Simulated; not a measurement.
# C2B4Li4P, PBE: a self-consistent calculation at fixed positions

Program: an electronic-structure code (development build), plane waves with its own PAW datasets. The cell is a crystal's, with a point defect. It was generated, and needn't be a real material.

## Input

Lengths are in Å, energies in eV and positions fractional. Keys for the starting density, mixing and convergence are left out.

```yaml
crystal:
  lattice:
    - [4.552166, 0.007496, 0.031889]
    - [0.007496, 4.364049, -0.017218]
    - [0.054746, -0.029559, 7.431498]
  atoms:
    - { symbol: C, position: [0.999034, 0.512034, 0.196663] }
    - { symbol: C, position: [0.49007, 0.035845, 0.769504] }
    - { symbol: B, position: [0.261284, 0.54457, 0.036985] }
    - { symbol: B, position: [0.529947, 0.698733, 0.913326] }
    - { symbol: B, position: [0.758785, 0.514039, 0.058686] }
    - { symbol: B, position: [0.537491, 0.213715, 0.964093] }
    - { symbol: Li, position: [0.030443, 0.993497, 0.475981] }
    - { symbol: Li, position: [0.561501, 0.501602, 0.533514] }
    - { symbol: Li, position: [0.500984, 0.968701, 0.192823] }
    - { symbol: Li, position: [0.000512, 0.456357, 0.78604] }
    - { symbol: P, position: [0.986058, 0.011926, 0.997996] }
kpoints:
  mp_grid: { grid: [4, 4, 3], shift: [0.0, 0.5, 0.5] }
magnetization:
  spin_polarized: true
scf:
  occupations: { method: fermi_dirac }
hamiltonian:
  pseudopotentials: { kind: paw }
  xc: pbe
total_charge: 2
basis:
  ecutwfc: 420
```

## Result

- Free energy: -2700.1282 eV per cell, -245.4662 eV per atom (its zero depends on the PAW datasets)
- Energy extrapolated to zero smearing: -2700.0682 eV per cell
- Valence electrons: 35
- k-points at the start of the run: 24
- Spin: collinear, with every site's spin moment under 0.01 μB

Electrons near each atom are the smooth valence density's integral over a sphere (radii in Å: C 1.06, B 1.15, Li 1.40, P 1.39). The spheres may overlap, only waves up to 11 Å⁻¹ are summed, and the values aren't ionic charges.

| Atom | Electrons |
|---|---|
| C 1 | 3.69 |
| C 2 | 3.43 |
| B 3 | 3.00 |
| B 4 | 3.02 |
| B 5 | 3.33 |
| B 6 | 3.03 |
| Li 7 | 2.18 |
| Li 8 | 2.20 |
| Li 9 | 2.81 |
| Li 10 | 2.69 |
| P 11 | 4.16 |

Long-wave Fourier components of the smooth valence density, as its integral over the cell times exp(-iG·r), in electrons:

| h k l | d, Å | Re | Im |
|---|---|---|---|
| 0 0 1 | 7.431 | 12.2 | 0.90 |
| 1 0 0 | 4.552 | -0.92 | 1.37 |
| 0 1 0 | 4.364 | -1.23 | -0.08 |
| 1 0 1 | 3.907 | -0.58 | -3.27 |
| 1 0 -1 | 3.857 | -0.55 | 4.29 |
| 0 1 -1 | 3.776 | -2.74 | -1.68 |
| 0 1 1 | 3.750 | 0.14 | 2.01 |
| 0 0 2 | 3.715 | 3.03 | -1.39 |
| 1 1 0 | 3.155 | -2.57 | -1.33 |
| 1 -1 0 | 3.145 | -3.27 | -0.87 |
| 1 -1 1 | 2.912 | -4.10 | 1.68 |
| 1 1 1 | 2.909 | -3.02 | 1.04 |
| 1 1 -1 | 2.900 | -3.56 | 0.79 |
| 1 0 2 | 2.899 | 0.34 | 0.87 |

This state isn't known to be the ground state.
